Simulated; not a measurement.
# LaO6Ba2Ru, PBE: a self-consistent calculation at fixed positions

Program: an electronic-structure code (development build), plane waves with its own PAW datasets. The cell is strained, with displaced atoms. It was generated, and needn't be a real material.

## Input

Lengths are in Å, energies in eV and positions fractional. Keys for the starting density, mixing and convergence are left out.

```yaml
crystal:
  lattice:
    - [3.046566, 3.094494, 4.307118]
    - [3.060058, -3.023676, 4.26461]
    - [6.065832, -0.010254, 0.063775]
  atoms:
    - { symbol: La, position: [0.500211, 0.49408, 0.008062] }
    - { symbol: O, position: [0.207465, 0.748329, 0.295034] }
    - { symbol: O, position: [0.790645, 0.24713, 0.710075] }
    - { symbol: O, position: [0.803738, 0.261994, 0.237749] }
    - { symbol: O, position: [0.190692, 0.749622, 0.767568] }
    - { symbol: Ba, position: [0.760887, 0.723911, 0.260227] }
    - { symbol: Ba, position: [0.265072, 0.247678, 0.72784] }
    - { symbol: Ru, position: [0.003579, 0.008099, 0.498329] }
    - { symbol: O, position: [0.257071, 0.184442, 0.290222] }
    - { symbol: O, position: [0.769179, 0.806156, 0.708981] }
kpoints:
  mp_grid: { grid: [4, 4, 4], shift: [0.0, 0.5, 0.5] }
magnetization:
  spin_polarized: false
scf:
  occupations: { method: fermi_dirac }
  lower_state_search: "off"
hamiltonian:
  pseudopotentials: { kind: paw }
  xc: pbe
basis:
  ecutwfc: 420
```

## Result

- Free energy: -27440.7133 eV per cell, -2744.0713 eV per atom (its zero depends on the PAW datasets)
- Energy extrapolated to zero smearing: -27440.5851 eV per cell
- Valence electrons: 83
- k-points at the start of the run: 32
- Spin: not polarised

Electrons near each atom are the smooth valence density's integral over a sphere (radii in Å: La 1.40, O 0.95, Ba 1.40, Ru 1.40). The spheres may overlap, only waves up to 11 Å⁻¹ are summed, and the values aren't ionic charges.

| Atom | Electrons |
|---|---|
| La 1 | 8.43 |
| O 2 | 5.65 |
| O 3 | 5.67 |
| O 4 | 5.66 |
| O 5 | 5.65 |
| Ba 6 | 7.36 |
| Ba 7 | 7.35 |
| Ru 8 | 16.11 |
| O 9 | 5.72 |
| O 10 | 5.69 |

Long-wave Fourier components of the smooth valence density, as the integral over the cell of the density times exp(-iG·r), in electrons:

| h k l | d, Å | Re | Im |
|---|---|---|---|
| 1 0 0 | 5.006 | 12.5 | -0.21 |
| 1 1 1 | 4.975 | -10.5 | 0.90 |
| 0 1 0 | 4.928 | 8.24 | -0.82 |
| 0 0 1 | 4.903 | -11.4 | -0.53 |
| 0 1 1 | 4.316 | -18.2 | 2.22 |
| 1 0 1 | 4.298 | -17.9 | 0.93 |
| 1 1 0 | 4.253 | 17.7 | -0.20 |
| 1 -1 0 | 3.059 | 11.7 | -2.46 |
| 2 1 1 | 3.058 | -13.5 | -0.28 |
| 1 1 2 | 3.033 | 11.9 | -0.06 |
| 1 0 -1 | 3.030 | -12.1 | 0.08 |
| 1 2 1 | 3.028 | -12.1 | 0.68 |
| 0 1 -1 | 2.990 | -12.6 | -0.37 |
| 2 0 1 | 2.613 | -0.55 | -0.07 |

This state isn't known to be the ground state.
